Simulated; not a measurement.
# Ge2Ni2Pr, revPBE +U with spin-orbit coupling: a self-consistent calculation at fixed positions

Program: an electronic-structure code (development build), plane waves with its own PAW datasets. The cell is strained, with displaced atoms. It was generated, and needn't be a real material.

## Input

Lengths are in Å, energies in eV and positions fractional. Keys for the starting density, mixing and convergence are left out.

```yaml
crystal:
  lattice:
    - [-0.003098, 4.035546, 0.002982]
    - [4.0438, -0.003098, -0.00716]
    - [2.028872, 2.012675, -4.792792]
  atoms:
    - { symbol: Ge, position: [0.365616, 0.343576, 0.29622] }
    - { symbol: Ge, position: [0.69637, 0.640844, 0.702466] }
    - { symbol: Ni, position: [0.234018, 0.758038, 0.517998], spin: 2, spin_axis: [0.36359, 0.36068, -0.8589] }
    - { symbol: Ni, position: [0.757325, 0.245943, 0.506203], spin: 2, spin_axis: [0.36359, 0.36068, -0.8589] }
    - { symbol: Pr, position: [0.049248, 0.025133, 0.986756], spin: 2, spin_axis: [0.36359, 0.36068, -0.8589] }
kpoints:
  mp_grid: { grid: [5, 5, 4], shift: [0.0, 0.0, 0.5] }
magnetization:
  noncollinear: true
  spin_orbit: true
scf:
  occupations: { method: gaussian, width: 0.1165 }
hamiltonian:
  pseudopotentials: { kind: paw_fr }
  xc: revpbe
  hubbard:
    projectors: all-electron-ortho-atomic
    sites:
      - { species: Ni, l: d, u_eff: 4.45 }
      - { species: Pr, l: f, u_eff: 3.54 }
basis:
  ecutwfc: 420
```

## Result

- Free energy: -27230.9273 eV per cell, -5446.1855 eV per atom (its zero depends on the PAW datasets)
- Energy extrapolated to zero smearing: -27230.9168 eV per cell
- Valence electrons: 77
- k-points at the start of the run: 100
- Spin: spinor wavefunctions
- Total spin moment of the cell: about (0.1, -0.1, -1.9) μB

Electrons near each atom are the smooth valence density's integral over a sphere (radii in Å: Ge 1.40, Ni 1.38, Pr 1.40). The spheres may overlap, only waves up to 11 Å⁻¹ are summed, and the values aren't ionic charges. The spin moments are the program's own, under a smooth weight round each atom that overlaps its neighbours', so an atom can show some of a neighbour's spin and they needn't add up to the total.

| Atom | Electrons | Spin moment (x, y, z), μB |
|---|---|---|
| Ge 1 | 13.41 | 0.00, 0.00, -0.01 |
| Ge 2 | 13.71 | 0.00, 0.00, -0.01 |
| Ni 3 | 18.41 | 0.00, 0.00, -0.02 |
| Ni 4 | 18.26 | 0.00, 0.00, -0.02 |
| Pr 5 | 10.42 | 0.06, -0.08, -1.64 |

Eigenvalues of the Hubbard occupation matrices (spin and orbital together):

- Ni 3 3d: 0.88 0.88 0.89 0.90 0.90 0.90 0.92 0.92 0.93 0.94
- Ni 4 3d: 0.87 0.87 0.90 0.90 0.90 0.90 0.92 0.92 0.93 0.94
- Pr 5 4f: 0.01 0.01 0.01 0.01 0.01 0.01 0.01 0.01 0.01 0.01 0.01 0.02 0.99 0.99

Long-wave Fourier components of the smooth valence density, as its integral over the cell times exp(-iG·r), in electrons:

| h k l | d, Å | Re | Im |
|---|---|---|---|
| 0 0 1 | 4.791 | -29.9 | 3.18 |
| 0 1 1 | 3.730 | -7.88 | -1.04 |
| 1 0 0 | 3.721 | -1.61 | -0.05 |
| 0 1 0 | 3.721 | -4.52 | -1.80 |
| 1 0 1 | 3.717 | -8.39 | 1.19 |
| 1 -1 0 | 2.859 | -3.39 | -6.40 |
| 1 1 1 | 2.854 | -3.48 | -2.94 |
| 0 1 2 | 2.511 | 23.1 | 0.52 |
| 1 0 -1 | 2.506 | 17.5 | -5.19 |
| 1 0 2 | 2.503 | 19.3 | -3.48 |
| 0 1 -1 | 2.502 | 20.2 | -0.25 |
| 1 -1 -1 | 2.459 | 21.5 | 3.56 |
| 1 1 2 | 2.454 | 24.9 | -4.06 |
| 1 -1 1 | 2.451 | 25.2 | -0.35 |

This state isn't known to be the ground state. An open f shell has many self-consistent states, and a run often ends in a higher one.
